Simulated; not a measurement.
# CuN2Be2, a composed functional: a self-consistent calculation at fixed positions

Program: an electronic-structure code (development build), plane waves with its own PAW datasets. The cell is a known structure type with other elements put in, at an estimated volume. It was generated, and needn't be a real material.

## Input

Lengths are in Å, energies in eV and positions fractional. Keys for the starting density, mixing and convergence are left out.

```yaml
crystal:
  lattice:
    - [1.441191, 2.496211, 0.0]
    - [-1.441191, 2.496211, 0.0]
    - [0.0, 0.0, 4.962461]
  atoms:
    - { symbol: Cu, position: [0.0, 0.0, 0.0], spin: 1.0 }
    - { symbol: "N", position: [0.33333, 0.33334, 0.2759] }
    - { symbol: "N", position: [0.66667, 0.66666, 0.7241] }
    - { symbol: Be, position: [0.33333, 0.33334, 0.622] }
    - { symbol: Be, position: [0.66667, 0.66666, 0.378] }
kpoints:
  mp_grid: { grid: [7, 7, 4], shift: [0, 0, 0] }
magnetization:
  spin_polarized: true
scf:
  occupations: { method: fermi_dirac }
hamiltonian:
  pseudopotentials: { kind: paw }
  xc:
    exchange: pbe
    correlation: pbe
    exx: { coeff: 0.213, omega: 0.112 }
basis:
  ecutwfc: 420
```

## Result

- Free energy: -7579.1259 eV per cell, -1515.8252 eV per atom (its zero depends on the PAW datasets)
- Energy extrapolated to zero smearing: -7579.1250 eV per cell
- Valence electrons: 33
- k-points at the start of the run: 28
- Spin: collinear
- Total spin moment of the cell: about 1.0 μB

Electrons near each atom are the smooth valence density's integral over a sphere (radii in Å: Cu 1.40, N 1.02, Be 1.31). The spheres may overlap, only waves up to 11 Å⁻¹ are summed, and the values aren't ionic charges. The spin moments are the program's own, from other spheres that don't overlap.

| Atom | Electrons | Spin moment, μB |
|---|---|---|
| Cu 1 | 18.81 | 0.67 |
| N 2 | 5.20 | 0.12 |
| N 3 | 5.20 | 0.12 |
| Be 4 | 4.00 | 0.01 |
| Be 5 | 4.00 | 0.01 |

Long-wave Fourier components of the smooth valence density, as its integral over the cell times exp(-iG·r), in electrons:

| h k l | d, Å | Re | Im |
|---|---|---|---|
| 0 0 1 | 4.963 | 13.7 | 0.00 |
| 1 0 0 | 2.496 | 9.89 | 0.00 |
| 0 1 0 | 2.496 | 9.89 | 0.00 |
| 1 1 0 | 2.496 | 9.92 | 0.00 |
| 0 0 2 | 2.481 | 7.65 | 0.00 |
| 1 0 1 | 2.230 | 8.84 | 0.00 |
| 1 0 -1 | 2.230 | 17.0 | 0.00 |
| 0 1 1 | 2.230 | 8.84 | 0.00 |
| 0 1 -1 | 2.230 | 17.0 | 0.00 |
| 1 1 1 | 2.230 | 17.1 | 0.00 |
| 1 1 -1 | 2.230 | 8.85 | 0.00 |
| 1 0 2 | 1.760 | 12.7 | 0.00 |
| 1 0 -2 | 1.760 | 10.8 | 0.00 |
| 0 1 2 | 1.760 | 12.7 | 0.00 |

This state isn't known to be the ground state.
